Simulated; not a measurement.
# Li9N3, r2SCAN: a self-consistent calculation at fixed positions

Program: an electronic-structure code (development build), plane waves with its own PAW datasets. The cell is a slab in vacuum. It was generated, and needn't be a real material.

## Input

Lengths are in Å, energies in eV and positions fractional. Keys for the starting density, mixing and convergence are left out.

```yaml
crystal:
  lattice:
    - [3.876191, 0.0, 0.0]
    - [-0.0985, 3.770868, 0.0]
    - [0.0, 0.0, 25.95199735]
  atoms:
    - { symbol: Li, position: [0.505348, 0.384977, 0.41616633] }
    - { symbol: Li, position: [0.482795, 0.822165, 0.54284422] }
    - { symbol: Li, position: [0.452729, 0.270398, 0.66847689] }
    - { symbol: Li, position: [0.003701, 0.425258, 0.32752778] }
    - { symbol: Li, position: [0.98476, 0.87633, 0.45907351] }
    - { symbol: Li, position: [0.998985, 0.30307, 0.58519561] }
    - { symbol: Li, position: [0.987071, 0.87594, 0.37075999] }
    - { symbol: Li, position: [0.998628, 0.319874, 0.50031409] }
    - { symbol: Li, position: [0.975631, 0.814093, 0.62623937] }
    - { symbol: "N", position: [0.997192, 0.3832, 0.41676359] }
    - { symbol: "N", position: [0.953617, 0.846378, 0.54122512] }
    - { symbol: "N", position: [0.93847, 0.253879, 0.67247222] }
kpoints:
  mp_grid: { grid: [5, 5, 1], shift: [0.5, 0.0, 0.0] }
magnetization:
  spin_polarized: false
scf:
  occupations: { method: fermi_dirac }
  lower_state_search: "off"
hamiltonian:
  pseudopotentials: { kind: paw }
  xc: r2scan
efield:
  axis: 3
  dipole_correction: true
basis:
  ecutwfc: 500
```

## Result

- Free energy: -3000.7130 eV per cell, -250.0594 eV per atom (its zero depends on the PAW datasets)
- Energy extrapolated to zero smearing: -3000.6276 eV per cell
- Valence electrons: 42
- k-points at the start of the run: 13
- Spin: not polarised

Electrons near each atom are the smooth valence density's integral over a sphere (radii in Å: Li 1.40, N 1.02). The spheres may overlap, only waves up to 11 Å⁻¹ are summed, and the values aren't ionic charges.

| Atom | Electrons |
|---|---|
| Li 1 | 3.32 |
| Li 2 | 3.38 |
| Li 3 | 3.23 |
| Li 4 | 2.50 |
| Li 5 | 3.10 |
| Li 6 | 3.04 |
| Li 7 | 2.81 |
| Li 8 | 3.11 |
| Li 9 | 2.96 |
| N 10 | 4.72 |
| N 11 | 4.74 |
| N 12 | 4.50 |

Long-wave Fourier components of the smooth valence density, as its integral over the cell times exp(-iG·r), in electrons:

| h k l | d, Å | Re | Im |
|---|---|---|---|
| 0 0 1 | 25.952 | -32.2 | 3.22 |
| 0 0 2 | 12.976 | 11.3 | -2.42 |
| 0 0 3 | 8.651 | 4.30 | -1.69 |
| 0 0 4 | 6.488 | -6.46 | 4.20 |
| 0 0 5 | 5.190 | 0.73 | -1.38 |
| 0 0 6 | 4.325 | 2.31 | -5.06 |
| 1 0 0 | 3.875 | 18.7 | 2.86 |
| 1 0 1 | 3.832 | -15.7 | -2.20 |
| 1 0 -1 | 3.832 | -13.4 | -2.04 |
| 0 1 0 | 3.771 | -1.27 | -5.00 |
| 0 1 1 | 3.732 | 2.52 | 4.93 |
| 0 1 -1 | 3.732 | -1.90 | -1.55 |
| 1 0 2 | 3.713 | 6.72 | 0.85 |
| 1 0 -2 | 3.713 | 4.22 | 0.36 |

This state isn't known to be the ground state.
